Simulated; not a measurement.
# F12Cd2Pt2, PBE: a self-consistent calculation at fixed positions

Program: an electronic-structure code (development build), plane waves with its own PAW datasets. The cell is a slab in vacuum. It was generated, and needn't be a real material.

## Input

Lengths are in Å, energies in eV and positions fractional. Keys for the starting density, mixing and convergence are left out.

```yaml
crystal:
  lattice:
    - [5.198635, 0.0, 0.0]
    - [2.358307, 4.504882, 0.0]
    - [0.0, 0.0, 24.73054955]
  atoms:
    - { symbol: F, position: [0.626833, 0.425691, 0.47744542] }
    - { symbol: F, position: [0.909208, 0.810595, 0.67518374] }
    - { symbol: F, position: [0.999275, 0.73075, 0.47914743] }
    - { symbol: F, position: [0.278146, 0.11481, 0.67648821] }
    - { symbol: F, position: [0.33994, 0.094358, 0.48096049] }
    - { symbol: F, position: [0.622106, 0.482905, 0.67452547] }
    - { symbol: F, position: [0.712769, 0.033057, 0.36537145] }
    - { symbol: F, position: [0.986855, 0.431477, 0.56188899] }
    - { symbol: F, position: [0.333032, 0.752926, 0.36561045] }
    - { symbol: F, position: [0.618516, 0.148529, 0.56138764] }
    - { symbol: F, position: [0.99582, 0.374714, 0.36418206] }
    - { symbol: F, position: [0.293113, 0.757962, 0.56334796] }
    - { symbol: Cd, position: [0.66313, 0.741537, 0.42097267] }
    - { symbol: Cd, position: [0.940332, 0.127361, 0.61727535] }
    - { symbol: Pt, position: [0.036468, 0.035203, 0.3235118] }
    - { symbol: Pt, position: [0.318744, 0.421772, 0.52084292] }
kpoints:
  mp_grid: { grid: [4, 4, 1], shift: [0.5, 0.5, 0.0] }
magnetization:
  spin_polarized: false
scf:
  occupations: { method: fermi_dirac }
hamiltonian:
  pseudopotentials: { kind: paw }
  xc: pbe
basis:
  ecutwfc: 420
```

## Result

- Free energy: -51238.6903 eV per cell, -3202.4181 eV per atom (its zero depends on the PAW datasets)
- Energy extrapolated to zero smearing: -51238.3626 eV per cell
- Valence electrons: 160
- k-points at the start of the run: 8
- Spin: not polarised

Electrons near each atom are the smooth valence density's integral over a sphere (radii in Å: F 0.96, Cd 1.40, Pt 1.40). The spheres may overlap, only waves up to 11 Å⁻¹ are summed, and the values aren't ionic charges.

| Atom | Electrons |
|---|---|
| F 1 | 6.71 |
| F 2 | 6.43 |
| F 3 | 6.70 |
| F 4 | 6.42 |
| F 5 | 6.73 |
| F 6 | 6.42 |
| F 7 | 6.71 |
| F 8 | 6.69 |
| F 9 | 6.75 |
| F 10 | 6.79 |
| F 11 | 6.70 |
| F 12 | 6.68 |
| Cd 13 | 18.61 |
| Cd 14 | 18.58 |
| Pt 15 | 17.11 |
| Pt 16 | 17.72 |

Long-wave Fourier components of the smooth valence density, as its integral over the cell times exp(-iG·r), in electrons:

| h k l | d, Å | Re | Im |
|---|---|---|---|
| 0 0 1 | 24.730 | -121 | -1.31 |
| 0 0 2 | 12.365 | 38.5 | 0.95 |
| 0 0 3 | 8.243 | 20.9 | 1.63 |
| 0 0 4 | 6.183 | -23.2 | -5.75 |
| 0 0 5 | 4.946 | -7.60 | 9.60 |
| 1 0 0 | 4.606 | 14.5 | 4.49 |
| 1 0 1 | 4.528 | -2.34 | -2.38 |
| 1 0 -1 | 4.528 | -4.81 | -2.01 |
| 0 1 0 | 4.505 | 11.8 | -4.86 |
| 0 1 1 | 4.432 | 12.9 | -4.08 |
| 0 1 -1 | 4.432 | -14.0 | 9.33 |
| 1 1 0 | 4.397 | 13.2 | -8.42 |
| 1 1 1 | 4.330 | -11.3 | 4.84 |
| 1 1 -1 | 4.330 | 2.41 | -2.67 |

This state isn't known to be the ground state.
